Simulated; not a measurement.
# N8Zn4Ge4, a composed functional: a self-consistent calculation at fixed positions

Program: an electronic-structure code (development build), plane waves with its own PAW datasets. The cell is a known structure type with other elements put in, at an estimated volume, with no exact symmetry. It was generated, and needn't be a real material.

## Input

Lengths are in Å, energies in eV and positions fractional. Keys for the starting density, mixing and convergence are left out.

```yaml
crystal:
  lattice:
    - [5.42590305, 2.705e-05, 4.708e-05]
    - [3.205e-05, 6.40714483, 7.312e-05]
    - [4.508e-05, 5.91e-05, 5.16717436]
  atoms:
    - { symbol: "N", position: [0.072472, 0.114573, 0.393898] }
    - { symbol: "N", position: [0.909892, 0.879918, 0.862775] }
    - { symbol: "N", position: [0.406017, 0.60624, 0.867456] }
    - { symbol: "N", position: [0.555046, 0.374897, 0.355945] }
    - { symbol: Zn, position: [0.080032, 0.621443, 0.994744] }
    - { symbol: Zn, position: [0.910929, 0.369794, 0.506896] }
    - { symbol: Zn, position: [0.414967, 0.122005, 0.499652] }
    - { symbol: Zn, position: [0.596756, 0.884738, 0.003488] }
    - { symbol: Ge, position: [0.080265, 0.129724, 0.016257] }
    - { symbol: Ge, position: [0.899328, 0.882096, 0.475407] }
    - { symbol: Ge, position: [0.429226, 0.627972, 0.479789] }
    - { symbol: Ge, position: [0.580264, 0.386812, 0.995235] }
    - { symbol: "N", position: [0.095552, 0.628991, 0.374253] }
    - { symbol: "N", position: [0.887511, 0.373512, 0.887916] }
    - { symbol: "N", position: [0.393733, 0.140138, 0.904516] }
    - { symbol: "N", position: [0.601862, 0.871961, 0.36657] }
kpoints:
  mp_grid: { grid: [4, 3, 4], shift: [0.5, 0.0, 0.0] }
magnetization:
  spin_polarized: false
scf:
  occupations: { method: fermi_dirac }
  lower_state_search: "off"
hamiltonian:
  pseudopotentials: { kind: paw }
  xc: { exchange: rpbe, correlation: lda }
basis:
  ecutwfc: 420
```

## Result

- Free energy: -33910.5135 eV per cell, -2119.4071 eV per atom (its zero depends on the PAW datasets)
- Energy extrapolated to zero smearing: -33910.5135 eV per cell
- Valence electrons: 144
- k-points at the start of the run: 24
- Spin: not polarised

Electrons near each atom are the smooth valence density's integral over a sphere (radii in Å: N 1.02, Zn 1.40, Ge 1.40). The spheres may overlap, only waves up to 11 Å⁻¹ are summed, and the values aren't ionic charges.

| Atom | Electrons |
|---|---|
| N 1 | 5.15 |
| N 2 | 5.02 |
| N 3 | 5.09 |
| N 4 | 5.12 |
| Zn 5 | 12.25 |
| Zn 6 | 11.98 |
| Zn 7 | 12.05 |
| Zn 8 | 12.26 |
| Ge 9 | 13.85 |
| Ge 10 | 14.29 |
| Ge 11 | 13.89 |
| Ge 12 | 14.47 |
| N 13 | 5.01 |
| N 14 | 5.15 |
| N 15 | 5.11 |
| N 16 | 5.27 |

Long-wave Fourier components of the smooth valence density, as the integral over the cell of the density times exp(-iG·r), in electrons:

| h k l | d, Å | Re | Im |
|---|---|---|---|
| 0 1 0 | 6.407 | -0.03 | -1.05 |
| 1 0 0 | 5.426 | -0.83 | 2.79 |
| 0 0 1 | 5.167 | 0.86 | -4.23 |
| 1 1 0 | 4.141 | 3.67 | 1.24 |
| 1 -1 0 | 4.141 | 7.53 | 2.29 |
| 0 1 1 | 4.022 | -0.42 | -7.13 |
| 0 1 -1 | 4.022 | -3.92 | -2.75 |
| 1 0 1 | 3.742 | 0.25 | -0.07 |
| 1 0 -1 | 3.742 | 0.97 | -1.18 |
| 1 1 1 | 3.231 | 0.22 | -0.80 |
| 1 -1 -1 | 3.231 | -2.08 | -0.88 |
| 1 -1 1 | 3.231 | 1.21 | -6.31 |
| 1 1 -1 | 3.231 | -1.33 | 0.28 |
| 0 2 0 | 3.204 | 3.10 | 0.03 |

This state isn't known to be the ground state.
